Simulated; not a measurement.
# Ce2Ti2N4, PBEsol: a self-consistent calculation at fixed positions

Program: an electronic-structure code (development build), plane waves with its own PAW datasets. The cell is a known structure type with other elements put in, then strained and with its atoms displaced. It was generated, and needn't be a real material.

## Input

Lengths are in Å, energies in eV and positions fractional. Keys for the starting density, mixing and convergence are left out.

```yaml
crystal:
  lattice:
    - [4.124984, 0.051195, -0.120578]
    - [0.046989, 3.84567, -0.037898]
    - [-0.23102, -0.07911, 7.845662]
  atoms:
    - { symbol: Ce, position: [0.237321, 0.788531, 0.84962] }
    - { symbol: Ce, position: [0.775249, 0.234279, 0.158352] }
    - { symbol: Ti, position: [0.29258, 0.722237, 0.411947] }
    - { symbol: Ti, position: [0.681288, 0.237437, 0.568936] }
    - { symbol: "N", position: [0.23786, 0.263584, 0.542562] }
    - { symbol: "N", position: [0.791336, 0.68482, 0.467693] }
    - { symbol: "N", position: [0.239675, 0.761283, 0.13725] }
    - { symbol: "N", position: [0.752365, 0.29846, 0.817381] }
kpoints:
  mp_grid: { grid: [5, 5, 3], shift: [0.5, 0.5, 0.0] }
magnetization:
  spin_polarized: false
scf:
  occupations: { method: cold, width: 0.0558 }
  lower_state_search: "off"
hamiltonian:
  pseudopotentials: { kind: paw }
  xc: pbesol
basis:
  ecutwfc: 420
```

## Result

- Free energy: -19440.5963 eV per cell, -2430.0745 eV per atom (its zero depends on the PAW datasets)
- Energy extrapolated to zero smearing: -19440.5949 eV per cell
- Valence electrons: 68
- k-points at the start of the run: 38
- Spin: not polarised

Electrons near each atom are the smooth valence density's integral over a sphere (radii in Å: Ce 1.40, Ti 1.40, N 1.02). The spheres may overlap, only waves up to 11 Å⁻¹ are summed, and the values aren't ionic charges.

| Atom | Electrons |
|---|---|
| Ce 1 | 9.33 |
| Ce 2 | 9.28 |
| Ti 3 | 11.29 |
| Ti 4 | 11.87 |
| N 5 | 4.89 |
| N 6 | 4.84 |
| N 7 | 4.71 |
| N 8 | 4.68 |

Long-wave Fourier components of the smooth valence density, as its integral over the cell times exp(-iG·r), in electrons:

| h k l | d, Å | Re | Im |
|---|---|---|---|
| 0 0 1 | 7.835 | -11.9 | -0.41 |
| 1 0 0 | 4.119 | -2.78 | -0.69 |
| 0 0 2 | 3.917 | 8.75 | -0.03 |
| 0 1 0 | 3.844 | -1.53 | -0.46 |
| 1 0 -1 | 3.736 | 7.10 | -0.26 |
| 1 0 1 | 3.561 | 2.34 | -2.13 |
| 0 1 -1 | 3.477 | -3.05 | 1.35 |
| 0 1 1 | 3.426 | 9.56 | 2.54 |
| 1 0 -2 | 2.925 | -12.5 | -1.21 |
| 1 1 0 | 2.844 | 21.1 | 0.33 |
| 1 -1 0 | 2.778 | -20.7 | -2.60 |
| 0 1 -2 | 2.770 | 14.4 | 2.76 |
| 1 0 2 | 2.759 | 7.28 | -0.58 |
| 1 1 -1 | 2.721 | 3.30 | -1.89 |

This state isn't known to be the ground state.
